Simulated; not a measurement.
# Se2Cr, LDA with spin-orbit coupling: a self-consistent calculation at fixed positions

Program: an electronic-structure code (development build), plane waves with its own PAW datasets. The cell matches entry 4342498 of the Crystallography Open Database, at 0.992 times its volume per atom.

## Input

Lengths are in Å, energies in eV and positions fractional. Keys for the starting density, mixing and convergence are left out.

```yaml
crystal:
  lattice:
    - [3.077131, 1.797906, 0.0]
    - [3.077131, -1.797906, 0.0]
    - [1.040584, 0.0, -11.394395]
  atoms:
    - { symbol: Se, position: [0.3142, 0.3142, 0.124] }
    - { symbol: Se, position: [0.6858, 0.6858, 0.876] }
    - { symbol: Cr, position: [0.0, 0.0, 0.0] }
kpoints:
  mp_grid: { grid: [6, 6, 2], shift: [0.5, 0.5, 0.5] }
magnetization:
  noncollinear: true
  spin_orbit: true
scf:
  occupations: { method: fermi_dirac }
hamiltonian:
  pseudopotentials: { kind: paw_fr }
  xc: lda
basis:
  ecutwfc: 420
```

## Result

- Free energy: -14090.2486 eV per cell, -4696.7495 eV per atom (its zero depends on the PAW datasets)
- Energy extrapolated to zero smearing: -14090.1774 eV per cell
- Valence electrons: 46
- k-points at the start of the run: 21
- Spin: spinor wavefunctions, with every site's spin moment under 0.01 μB

Electrons near each atom are the smooth valence density's integral over a sphere (radii in Å: Se 1.40, Cr 1.40). The spheres may overlap, only waves up to 11 Å⁻¹ are summed, and the values aren't ionic charges.

| Atom | Electrons |
|---|---|
| Se 1 | 14.97 |
| Se 2 | 14.97 |
| Cr 3 | 13.44 |

Long-wave Fourier components of the smooth valence density, as the integral over the cell of the density times exp(-iG·r), in electrons:

| h k l | d, Å | Re | Im |
|---|---|---|---|
| 0 0 1 | 11.394 | 35.5 | 0.00 |
| 0 0 2 | 5.697 | 12.6 | 0.00 |
| 0 0 3 | 3.798 | -6.44 | 0.00 |
| 0 1 0 | 3.101 | 0.85 | 0.00 |
| 1 0 0 | 3.101 | 0.85 | 0.00 |
| 1 1 0 | 3.064 | -5.74 | 0.00 |
| 1 1 1 | 3.029 | 9.74 | 0.00 |
| 0 1 1 | 3.028 | -10.8 | 0.00 |
| 1 0 1 | 3.028 | -10.8 | 0.00 |
| 0 1 -1 | 2.958 | 17.1 | 0.00 |
| 1 0 -1 | 2.958 | 17.1 | 0.00 |
| 1 1 -1 | 2.894 | -12.1 | 0.00 |
| 0 0 4 | 2.849 | -12.0 | 0.00 |
| 1 1 2 | 2.807 | 23.7 | 0.00 |

A later search on this cell and these settings reached a lower state, so the state above isn't the ground state.
